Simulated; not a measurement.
# LaO6Ba2Ru, a composed functional: a self-consistent calculation at fixed positions

Program: an electronic-structure code (development build), plane waves with its own PAW datasets. The cell is strained, with displaced atoms. It was generated, and needn't be a real material.

## Input

Lengths are in Å, energies in eV and positions fractional. Keys for the starting density, mixing and convergence are left out.

```yaml
crystal:
  lattice:
    - [3.159382, 3.085249, 4.282992]
    - [3.106375, -3.041885, 4.306635]
    - [6.273503, 0.056037, 0.030525]
  atoms:
    - { symbol: La, position: [0.500983, 0.487996, 0.00735] }
    - { symbol: O, position: [0.206927, 0.743038, 0.292955] }
    - { symbol: O, position: [0.791482, 0.246874, 0.723507] }
    - { symbol: O, position: [0.803708, 0.253443, 0.211644] }
    - { symbol: O, position: [0.19062, 0.763802, 0.772002] }
    - { symbol: Ba, position: [0.751282, 0.754973, 0.252294] }
    - { symbol: Ba, position: [0.265, 0.243429, 0.73155] }
    - { symbol: Ru, position: [0.010746, 0.006992, 0.49068] }
    - { symbol: O, position: [0.273553, 0.188067, 0.285872] }
    - { symbol: O, position: [0.73766, 0.797979, 0.730241] }
kpoints:
  mp_grid: { grid: [4, 4, 4], shift: [0.0, 0.5, 0.5] }
magnetization:
  spin_polarized: false
scf:
  occupations: { method: fermi_dirac }
  lower_state_search: "off"
hamiltonian:
  pseudopotentials: { kind: paw }
  xc: { exchange: r2scan, correlation: pbe }
basis:
  ecutwfc: 500
```

## Result

- Free energy: -27502.5672 eV per cell, -2750.2567 eV per atom (its zero depends on the PAW datasets)
- Energy extrapolated to zero smearing: -27502.4282 eV per cell
- Valence electrons: 83
- k-points at the start of the run: 32
- Spin: not polarised

Electrons near each atom are the smooth valence density's integral over a sphere (radii in Å: La 1.40, O 0.95, Ba 1.40, Ru 1.40). The spheres may overlap, only waves up to 11 Å⁻¹ are summed, and the values aren't ionic charges.

| Atom | Electrons |
|---|---|
| La 1 | 8.45 |
| O 2 | 5.66 |
| O 3 | 5.67 |
| O 4 | 5.65 |
| O 5 | 5.64 |
| Ba 6 | 7.32 |
| Ba 7 | 7.32 |
| Ru 8 | 15.25 |
| O 9 | 5.73 |
| O 10 | 5.65 |

Long-wave Fourier components of the smooth valence density, as the integral over the cell of the density times exp(-iG·r), in electrons:

| h k l | d, Å | Re | Im |
|---|---|---|---|
| 1 1 1 | 5.069 | -6.19 | 0.79 |
| 0 0 1 | 5.050 | -8.57 | -0.74 |
| 0 1 0 | 4.995 | 9.97 | -0.93 |
| 1 0 0 | 4.969 | 10.5 | -0.59 |
| 1 0 1 | 4.422 | -17.6 | 2.58 |
| 0 1 1 | 4.345 | -17.9 | 0.16 |
| 1 1 0 | 4.279 | 17.2 | -0.45 |
| 1 1 2 | 3.136 | 12.1 | -0.50 |
| 0 1 -1 | 3.077 | -12.7 | -0.17 |
| 2 1 1 | 3.074 | -12.2 | 1.04 |
| 1 -1 0 | 3.063 | 11.5 | -1.98 |
| 1 2 1 | 3.059 | -12.2 | 0.96 |
| 1 0 -1 | 3.039 | -11.0 | 2.61 |
| 2 1 2 | 2.672 | 0.29 | -0.35 |

This state isn't known to be the ground state.
